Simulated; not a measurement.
# CaCd2Sb2, r2SCAN: a self-consistent calculation at fixed positions

Program: an electronic-structure code (development build), plane waves with its own PAW datasets. The cell is a known structure type with other elements put in, at an estimated volume. It was generated, and needn't be a real material.

## Input

Lengths are in Å, energies in eV and positions fractional. Keys for the starting density, mixing and convergence are left out.

```yaml
crystal:
  lattice:
    - [4.912147, 0.0, 0.0]
    - [-2.456074, 4.254046, 0.0]
    - [0.0, 0.0, 7.990145]
  atoms:
    - { symbol: Ca, position: [0.0, 0.0, 0.0] }
    - { symbol: Cd, position: [0.3333, 0.6667, 0.6315] }
    - { symbol: Cd, position: [0.6667, 0.3333, 0.3685] }
    - { symbol: Sb, position: [0.3333, 0.6667, 0.246] }
    - { symbol: Sb, position: [0.6667, 0.3333, 0.754] }
kpoints:
  mp_grid: { grid: [4, 4, 3], shift: [0.0, 0.0, 0.0] }
magnetization:
  spin_polarized: false
scf:
  occupations: { method: cold, width: 0.1927 }
  lower_state_search: "off"
hamiltonian:
  pseudopotentials: { kind: paw }
  xc: r2scan
basis:
  ecutwfc: 500
```

## Result

- Free energy: -31358.7817 eV per cell, -6271.7563 eV per atom (its zero depends on the PAW datasets)
- Energy extrapolated to zero smearing: -31358.7812 eV per cell
- Valence electrons: 80
- k-points at the start of the run: 17
- Spin: not polarised

Electrons near each atom are the smooth valence density's integral over a sphere (radii in Å: Ca 1.40, Cd 1.40, Sb 1.40). The spheres may overlap, only waves up to 11 Å⁻¹ are summed, and the values aren't ionic charges.

| Atom | Electrons |
|---|---|
| Ca 1 | 8.24 |
| Cd 2 | 18.59 |
| Cd 3 | 18.59 |
| Sb 4 | 13.13 |
| Sb 5 | 13.13 |

Long-wave Fourier components of the smooth valence density, as its integral over the cell times exp(-iG·r), in electrons:

| h k l | d, Å | Re | Im |
|---|---|---|---|
| 0 0 1 | 7.990 | -15.8 | 0.00 |
| 0 1 0 | 4.254 | -20.5 | 0.00 |
| 1 0 0 | 4.254 | -20.5 | 0.00 |
| 1 -1 0 | 4.254 | -20.5 | 0.00 |
| 0 0 2 | 3.995 | -17.6 | 0.00 |
| 0 1 1 | 3.755 | 15.3 | 0.00 |
| 0 1 -1 | 3.755 | 17.7 | 0.00 |
| 1 0 1 | 3.755 | 17.7 | 0.00 |
| 1 0 -1 | 3.755 | 15.3 | 0.00 |
| 1 -1 1 | 3.755 | 15.3 | 0.00 |
| 1 -1 -1 | 3.755 | 17.8 | 0.00 |
| 0 1 2 | 2.912 | 38.6 | 0.00 |
| 0 1 -2 | 2.912 | -8.38 | 0.00 |
| 1 0 2 | 2.912 | -8.38 | 0.00 |

This state isn't known to be the ground state.
